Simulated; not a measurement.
# Nb2Sn2, PBE: a self-consistent calculation at fixed positions

Program: an electronic-structure code (development build), plane waves with its own PAW datasets. The cell is a known structure type with other elements put in, at an estimated volume. It was generated, and needn't be a real material.

## Input

Lengths are in Å, energies in eV and positions fractional. Keys for the starting density, mixing and convergence are left out.

```yaml
crystal:
  lattice:
    - [0.0, 3.584993, 0.0]
    - [3.584993, 0.0, 0.0]
    - [1.792496, 1.792496, -6.13492]
  atoms:
    - { symbol: Nb, position: [0.0, 0.0, 0.0] }
    - { symbol: Nb, position: [0.75, 0.25, 0.5] }
    - { symbol: Sn, position: [0.5, 0.5, 0.0] }
    - { symbol: Sn, position: [0.25, 0.75, 0.5] }
kpoints:
  mp_grid: { grid: [5, 5, 3], shift: [0.5, 0.5, 0.0] }
magnetization:
  spin_polarized: false
scf:
  occupations: { method: fermi_dirac }
  lower_state_search: "off"
hamiltonian:
  pseudopotentials: { kind: paw }
  xc: pbe
basis:
  ecutwfc: 420
```

## Result

- Free energy: -21149.0834 eV per cell, -5287.2708 eV per atom (its zero depends on the PAW datasets)
- Energy extrapolated to zero smearing: -21149.0225 eV per cell
- Valence electrons: 54
- k-points at the start of the run: 24
- Spin: not polarised

Electrons near each atom are the smooth valence density's integral over a sphere (radii in Å: Nb 1.40, Sn 1.40). The spheres may overlap, only waves up to 11 Å⁻¹ are summed, and the values aren't ionic charges.

| Atom | Electrons |
|---|---|
| Nb 1 | 11.61 |
| Nb 2 | 11.61 |
| Sn 3 | 12.83 |
| Sn 4 | 12.83 |

Long-wave Fourier components of the smooth valence density, as its integral over the cell times exp(-iG·r), in electrons:

| h k l | d, Å | Re | Im |
|---|---|---|---|
| 0 1 0 | 3.441 | -1.30 | 1.30 |
| 0 1 1 | 3.441 | -1.30 | -1.30 |
| 1 0 0 | 3.441 | -1.30 | -1.30 |
| 1 0 1 | 3.441 | -1.30 | 1.30 |
| 0 0 2 | 3.067 | 30.9 | 0.00 |
| 0 1 2 | 2.696 | -1.44 | 1.44 |
| 0 1 -1 | 2.696 | -1.44 | -1.44 |
| 1 0 2 | 2.696 | -1.44 | -1.44 |
| 1 0 -1 | 2.696 | -1.44 | 1.44 |
| 1 1 0 | 2.343 | 22.2 | 0.00 |
| 1 1 2 | 2.343 | 22.2 | 0.00 |
| 1 -1 1 | 2.343 | 22.3 | 0.00 |
| 1 -1 -1 | 2.343 | 22.3 | 0.00 |
| 0 1 3 | 2.025 | -1.45 | -1.45 |

This state isn't known to be the ground state.
